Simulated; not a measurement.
# SbNiTb, PBE: a self-consistent calculation at fixed positions

Program: an electronic-structure code (development build), plane waves with its own PAW datasets. The cell is strained, with displaced atoms. It was generated, and needn't be a real material.

## Input

Lengths are in Å, energies in eV and positions fractional. Keys for the starting density, mixing and convergence are left out.

```yaml
crystal:
  lattice:
    - [-0.024641, 3.201808, 3.140583]
    - [3.164446, -0.005221, 3.121163]
    - [3.198908, 3.216849, -0.039683]
  atoms:
    - { symbol: Sb, position: [0.960256, 0.905666, 0.055351] }
    - { symbol: Ni, position: [0.267128, 0.224958, 0.206792] }
    - { symbol: Tb, position: [0.517924, 0.485926, 0.486232] }
kpoints:
  mp_grid: { grid: [5, 5, 5], shift: [0.0, 0.5, 0.5] }
magnetization:
  spin_polarized: false
scf:
  occupations: { method: fermi_dirac }
  lower_state_search: "off"
hamiltonian:
  pseudopotentials: { kind: paw }
  xc: pbe
basis:
  ecutwfc: 420
```

## Result

- Free energy: -22264.5185 eV per cell, -7421.5062 eV per atom (its zero depends on the PAW datasets)
- Energy extrapolated to zero smearing: -22264.1041 eV per cell
- Valence electrons: 52
- k-points at the start of the run: 63
- Spin: not polarised

Electrons near each atom are the smooth valence density's integral over a sphere (radii in Å: Sb 1.40, Ni 1.38, Tb 1.40). The spheres may overlap, only waves up to 11 Å⁻¹ are summed, and the values aren't ionic charges.

| Atom | Electrons |
|---|---|
| Sb 1 | 13.34 |
| Ni 2 | 17.77 |
| Tb 3 | 17.04 |

Long-wave Fourier components of the smooth valence density, as its integral over the cell times exp(-iG·r), in electrons:

| h k l | d, Å | Re | Im |
|---|---|---|---|
| 0 0 1 | 3.712 | 0.41 | -19.1 |
| 1 0 0 | 3.689 | -4.85 | -10.7 |
| 0 1 0 | 3.659 | -2.39 | -10.1 |
| 1 1 1 | 3.651 | -8.91 | 18.2 |
| 1 0 1 | 3.212 | 7.71 | -3.54 |
| 0 1 1 | 3.194 | 8.31 | -1.45 |
| 1 1 0 | 3.150 | 4.23 | 5.91 |
| 1 1 2 | 2.268 | 25.1 | 8.77 |
| 1 0 -1 | 2.264 | 25.0 | -2.28 |
| 1 -1 0 | 2.261 | 26.2 | -7.05 |
| 0 1 -1 | 2.256 | 24.2 | 4.08 |
| 2 1 1 | 2.242 | 24.9 | 6.46 |
| 1 2 1 | 2.222 | 21.8 | 12.4 |
| 1 0 2 | 1.941 | -6.64 | 6.29 |

This state isn't known to be the ground state.
